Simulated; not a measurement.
# C3Hf4, PBEsol: a self-consistent calculation at fixed positions

Program: an electronic-structure code (development build), plane waves with its own PAW datasets. The cell is a crystal's, with a point defect. It was generated, and needn't be a real material.

## Input

Lengths are in Å, energies in eV and positions fractional. Keys for the starting density, mixing and convergence are left out.

```yaml
crystal:
  lattice:
    - [-2.380971, 2.318018, 4.873378]
    - [2.345295, -2.360889, 4.876975]
    - [2.352348, 2.328668, -0.019637]
  atoms:
    - { symbol: C, position: [0.020552, 0.489386, 0.51575] }
    - { symbol: C, position: [0.483298, 0.990756, 0.530085] }
    - { symbol: C, position: [0.485163, 0.49872, 0.987356] }
    - { symbol: Hf, position: [0.228754, 0.299408, 0.969526] }
    - { symbol: Hf, position: [0.259294, 0.741235, 0.548765] }
    - { symbol: Hf, position: [0.75767, 0.238731, 0.536442] }
    - { symbol: Hf, position: [0.728776, 0.756696, 0.994583] }
kpoints:
  mp_grid: { grid: [4, 4, 5], shift: [0.5, 0.5, 0.5] }
magnetization:
  spin_polarized: false
scf:
  occupations: { method: fermi_dirac }
  lower_state_search: "off"
hamiltonian:
  pseudopotentials: { kind: paw }
  xc: pbesol
basis:
  ecutwfc: 420
```

## Result

- Free energy: -63136.3646 eV per cell, -9019.4807 eV per atom (its zero depends on the PAW datasets)
- Energy extrapolated to zero smearing: -63136.3181 eV per cell
- Valence electrons: 116
- k-points at the start of the run: 40
- Spin: not polarised

Electrons near each atom are the smooth valence density's integral over a sphere (radii in Å: C 1.06, Hf 1.40). The spheres may overlap, only waves up to 11 Å⁻¹ are summed, and the values aren't ionic charges.

| Atom | Electrons |
|---|---|
| C 1 | 3.92 |
| C 2 | 3.74 |
| C 3 | 3.87 |
| Hf 4 | 24.41 |
| Hf 5 | 24.17 |
| Hf 6 | 23.90 |
| Hf 7 | 24.06 |

Long-wave Fourier components of the smooth valence density, as its integral over the cell times exp(-iG·r), in electrons:

| h k l | d, Å | Re | Im |
|---|---|---|---|
| 0 1 0 | 5.497 | -9.10 | 1.02 |
| 1 0 0 | 5.491 | -3.71 | -1.17 |
| 1 1 0 | 4.875 | -2.94 | 2.31 |
| 1 -1 0 | 3.325 | -4.38 | 16.2 |
| 0 0 1 | 3.310 | -1.51 | 15.0 |
| 1 2 0 | 2.921 | 7.34 | -2.63 |
| 2 1 0 | 2.919 | 1.59 | 1.13 |
| 1 0 -1 | 2.853 | -6.11 | 0.44 |
| 0 1 1 | 2.838 | -5.56 | 0.32 |
| 0 1 -1 | 2.833 | -7.93 | 2.30 |
| 1 0 1 | 2.816 | 1.84 | 0.10 |
| 1 1 -1 | 2.753 | -56.6 | -3.08 |
| 0 2 0 | 2.748 | -55.4 | 7.42 |
| 2 0 0 | 2.745 | -57.5 | -4.85 |

This state isn't known to be the ground state.
